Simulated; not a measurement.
# Te6Ce2, PBE +U: a self-consistent calculation at fixed positions

Program: an electronic-structure code (development build), plane waves with its own PAW datasets. The cell matches entry 4124101 of the Crystallography Open Database, at 0.993 times its volume per atom.

## Input

Lengths are in Å, energies in eV and positions fractional. Keys for the starting density, mixing and convergence are left out.

```yaml
crystal:
  lattice:
    - [2.18171862, 12.95750887, 0.0]
    - [2.18171862, -12.95750887, 0.0]
    - [0.0, 0.0, -4.37511113]
  atoms:
    - { symbol: Te, position: [0.99311, 0.85369, 0.25] }
    - { symbol: Te, position: [0.85369, 0.99311, 0.75] }
    - { symbol: Ce, position: [0.08891, 0.75109, 0.75], spin: 1.0 }
    - { symbol: Ce, position: [0.75109, 0.08891, 0.25], spin: -1.0 }
    - { symbol: Te, position: [0.35218, 0.49222, 0.25] }
    - { symbol: Te, position: [0.49222, 0.35218, 0.75] }
    - { symbol: Te, position: [0.21373, 0.62207, 0.75] }
    - { symbol: Te, position: [0.62207, 0.21373, 0.25] }
kpoints:
  mp_grid: { grid: [4, 4, 4], shift: [0.5, 0.5, 0.5] }
magnetization:
  spin_polarized: true
scf:
  occupations: { method: methfessel_paxton, width: 0.0354 }
hamiltonian:
  pseudopotentials: { kind: paw }
  xc: pbe
  hubbard:
    projectors: all-electron-ortho-atomic
    sites: [{ species: Ce, l: f, u_eff: 6.99 }]
basis:
  ecutwfc: 420
```

## Result

- Free energy: -55037.2289 eV per cell, -6879.6536 eV per atom (its zero depends on the PAW datasets)
- Energy extrapolated to zero smearing: -55037.2291 eV per cell
- Valence electrons: 120
- k-points at the start of the run: 32 (the crystal's symmetry wasn't imposed)
- Spin: collinear
- Total spin moment of the cell: about 0.0 μB

Electrons near each atom are the smooth valence density's integral over a sphere (radii in Å: Te 1.40, Ce 1.40). The spheres may overlap, only waves up to 11 Å⁻¹ are summed, and the values aren't ionic charges. The spin moments are the program's own, from other spheres that don't overlap.

| Atom | Electrons | Spin moment, μB |
|---|---|---|
| Te 1 | 14.03 | -0.01 |
| Te 2 | 14.03 | 0.01 |
| Ce 3 | 9.26 | 1.00 |
| Ce 4 | 9.26 | -1.00 |
| Te 5 | 14.03 | 0.01 |
| Te 6 | 14.03 | -0.01 |
| Te 7 | 14.23 | 0.01 |
| Te 8 | 14.23 | -0.01 |

Long-wave Fourier components of the smooth valence density, as its integral over the cell times exp(-iG·r), in electrons:

| h k l | d, Å | Re | Im |
|---|---|---|---|
| 1 -1 0 | 12.957 | 1.68 | 0.00 |
| 2 -2 0 | 6.479 | -7.30 | 0.00 |
| 3 -3 0 | 4.319 | -23.6 | 0.00 |
| 0 1 0 | 4.303 | 0.22 | -0.17 |
| 1 0 0 | 4.303 | 0.22 | -0.17 |
| 1 -1 1 | 4.145 | -1.12 | 0.00 |
| 1 -1 -1 | 4.145 | 1.12 | 0.00 |
| 1 -2 0 | 3.895 | 3.94 | -2.38 |
| 2 -1 0 | 3.895 | 3.94 | 2.38 |
| 2 -2 1 | 3.626 | 9.32 | 0.00 |
| 2 -2 -1 | 3.626 | -9.32 | 0.00 |
| 3 -2 0 | 3.338 | -12.4 | -7.05 |
| 2 -3 0 | 3.338 | -12.4 | 7.05 |
| 4 -4 0 | 3.239 | -56.3 | 0.00 |

This state isn't known to be the ground state. An open f shell has many self-consistent states, and a run often ends in a higher one.
